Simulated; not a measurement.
# HoP, HSE06: a self-consistent calculation at fixed positions

Program: an electronic-structure code (development build), plane waves with its own PAW datasets. The cell is a known structure type with other elements put in, at an estimated volume. It was generated, and needn't be a real material.

## Input

Lengths are in Å, energies in eV and positions fractional. Keys for the starting density, mixing and convergence are left out.

```yaml
crystal:
  lattice:
    - [0.0, 2.822861, 2.822861]
    - [2.822861, 0.0, 2.822861]
    - [2.822861, 2.822861, 0.0]
  atoms:
    - { symbol: Ho, position: [0.0, 0.0, 0.0], spin: 2.8 }
    - { symbol: P, position: [0.5, 0.5, 0.5] }
  symmetry: { detect: false, time_reversal: true }
kpoints:
  mp_grid: { grid: [3, 3, 3], shift: [0, 0, 0] }
magnetization:
  spin_polarized: true
scf:
  occupations: { method: fermi_dirac }
hamiltonian:
  pseudopotentials: { kind: paw }
  xc: hse06
basis:
  ecutwfc: 420
```

## Result

The hybrid ran on the mesh above. Its free energy and density were then corrected to a 6×6×6 mesh, by adding the change that a PBE run showed between the two meshes.

- Free energy: -12079.5267 eV per cell, -6039.7633 eV per atom (its zero depends on the PAW datasets)
- Valence electrons: 26
- k-points at the start of the run: 14
- Spin: collinear
- Total spin moment of the cell: about 4.1 μB

Electrons near each atom are the smooth valence density's integral over a sphere (radii in Å: Ho 1.40, P 1.39). The spheres may overlap, only waves up to 11 Å⁻¹ are summed, and the values aren't ionic charges. The spin moments are the program's own, from other spheres that don't overlap.

| Atom | Electrons | Spin moment, μB |
|---|---|---|
| Ho 1 | 18.70 | 4.04 |
| P 2 | 4.67 | -0.10 |

Long-wave Fourier components of the smooth valence density, as its integral over the cell times exp(-iG·r), in electrons:

| h k l | d, Å | Re | Im |
|---|---|---|---|
| 1 1 1 | 3.260 | 11.9 | 0.00 |
| 0 0 1 | 3.260 | 11.9 | 0.00 |
| 0 1 0 | 3.260 | 11.9 | 0.00 |
| 1 0 0 | 3.260 | 11.9 | 0.00 |
| 0 1 1 | 2.823 | 14.4 | 0.00 |
| 1 0 1 | 2.823 | 14.4 | 0.00 |
| 1 1 0 | 2.823 | 14.4 | 0.00 |
| 1 2 1 | 1.996 | 9.49 | 0.00 |
| 2 1 1 | 1.996 | 9.49 | 0.00 |
| 0 1 -1 | 1.996 | 9.49 | 0.00 |
| 1 0 -1 | 1.996 | 9.49 | 0.00 |
| 1 1 2 | 1.996 | 9.49 | 0.00 |
| 1 -1 0 | 1.996 | 9.49 | 0.00 |
| 0 1 2 | 1.702 | 7.53 | 0.00 |

This state isn't known to be the ground state. A hybrid can settle in a wrong state on a partly filled d or f shell, so these values are doubtful.
